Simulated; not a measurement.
# Li2Ti4O8, PBE +U: a self-consistent calculation at fixed positions

Program: an electronic-structure code (development build), plane waves with its own PAW datasets. The cell is a known structure type with other elements put in, at an estimated volume. It was generated, and needn't be a real material.

## Input

Lengths are in Å, energies in eV and positions fractional. Keys for the starting density, mixing and convergence are left out.

```yaml
crystal:
  lattice:
    - [0.0, 4.2233627, 4.2233627]
    - [4.2233627, 0.0, 4.2233627]
    - [4.2233627, 4.2233627, 0.0]
  atoms:
    - { symbol: Li, position: [0.0, 0.0, 0.0] }
    - { symbol: Li, position: [0.25, 0.25, 0.25] }
    - { symbol: Ti, position: [0.625, 0.625, 0.625] }
    - { symbol: Ti, position: [0.125, 0.625, 0.625] }
    - { symbol: Ti, position: [0.625, 0.625, 0.125] }
    - { symbol: Ti, position: [0.625, 0.125, 0.625] }
    - { symbol: O, position: [0.387, 0.387, 0.387] }
    - { symbol: O, position: [0.411, 0.863, 0.863] }
    - { symbol: O, position: [0.387, 0.387, 0.839] }
    - { symbol: O, position: [0.863, 0.411, 0.863] }
    - { symbol: O, position: [0.839, 0.387, 0.387] }
    - { symbol: O, position: [0.863, 0.863, 0.863] }
    - { symbol: O, position: [0.387, 0.839, 0.387] }
    - { symbol: O, position: [0.863, 0.863, 0.411] }
kpoints:
  mp_grid: { grid: [4, 4, 4], shift: [0.0, 0.0, 0.0] }
magnetization:
  spin_polarized: true
scf:
  occupations: { method: fermi_dirac }
hamiltonian:
  pseudopotentials: { kind: paw }
  xc: pbe
  hubbard:
    projectors: all-electron-ortho-atomic
    sites: [{ species: Ti, l: d, u_eff: 1.17 }]
basis:
  ecutwfc: 420
```

## Result

- Free energy: -14963.6761 eV per cell, -1068.8340 eV per atom (its zero depends on the PAW datasets)
- Energy extrapolated to zero smearing: -14963.6063 eV per cell
- Valence electrons: 102
- k-points at the start of the run: 8
- Spin: collinear
- Total spin moment of the cell: about 1.1 μB

Electrons near each atom are the smooth valence density's integral over a sphere (radii in Å: Li 1.40, Ti 1.40, O 0.95). The spheres may overlap, only waves up to 11 Å⁻¹ are summed, and the values aren't ionic charges. The spin moments are the program's own, from other spheres that don't overlap.

| Atom | Electrons | Spin moment, μB |
|---|---|---|
| Li 1 | 3.34 | 0.00 |
| Li 2 | 3.34 | 0.00 |
| Ti 3 | 11.70 | 0.20 |
| Ti 4 | 11.70 | 0.20 |
| Ti 5 | 11.70 | 0.20 |
| Ti 6 | 11.70 | 0.20 |
| O 7 | 5.75 | 0.00 |
| O 8 | 5.75 | 0.00 |
| O 9 | 5.75 | 0.00 |
| O 10 | 5.75 | 0.00 |
| O 11 | 5.75 | 0.00 |
| O 12 | 5.75 | 0.00 |
| O 13 | 5.75 | 0.00 |
| O 14 | 5.75 | 0.00 |

Long-wave Fourier components of the smooth valence density, as its integral over the cell times exp(-iG·r), in electrons:

| h k l | d, Å | Re | Im |
|---|---|---|---|
| 0 0 1 | 4.877 | -14.5 | 14.5 |
| 0 1 0 | 4.877 | -14.5 | 14.5 |
| 1 0 0 | 4.877 | -14.5 | 14.5 |
| 1 1 1 | 4.877 | -14.5 | -14.5 |
| 0 1 -1 | 2.986 | 4.54 | 0.00 |
| 1 0 -1 | 2.986 | 4.54 | 0.00 |
| 1 1 2 | 2.986 | 4.54 | 0.00 |
| 1 2 1 | 2.986 | 4.54 | 0.00 |
| 1 -1 0 | 2.986 | 4.54 | 0.00 |
| 2 1 1 | 2.986 | 4.54 | 0.00 |
| 0 1 2 | 2.547 | 9.70 | 9.70 |
| 0 2 1 | 2.547 | 9.70 | 9.70 |
| 1 0 2 | 2.547 | 9.70 | 9.70 |
| 1 1 -1 | 2.547 | 9.70 | -9.70 |

This state isn't known to be the ground state.
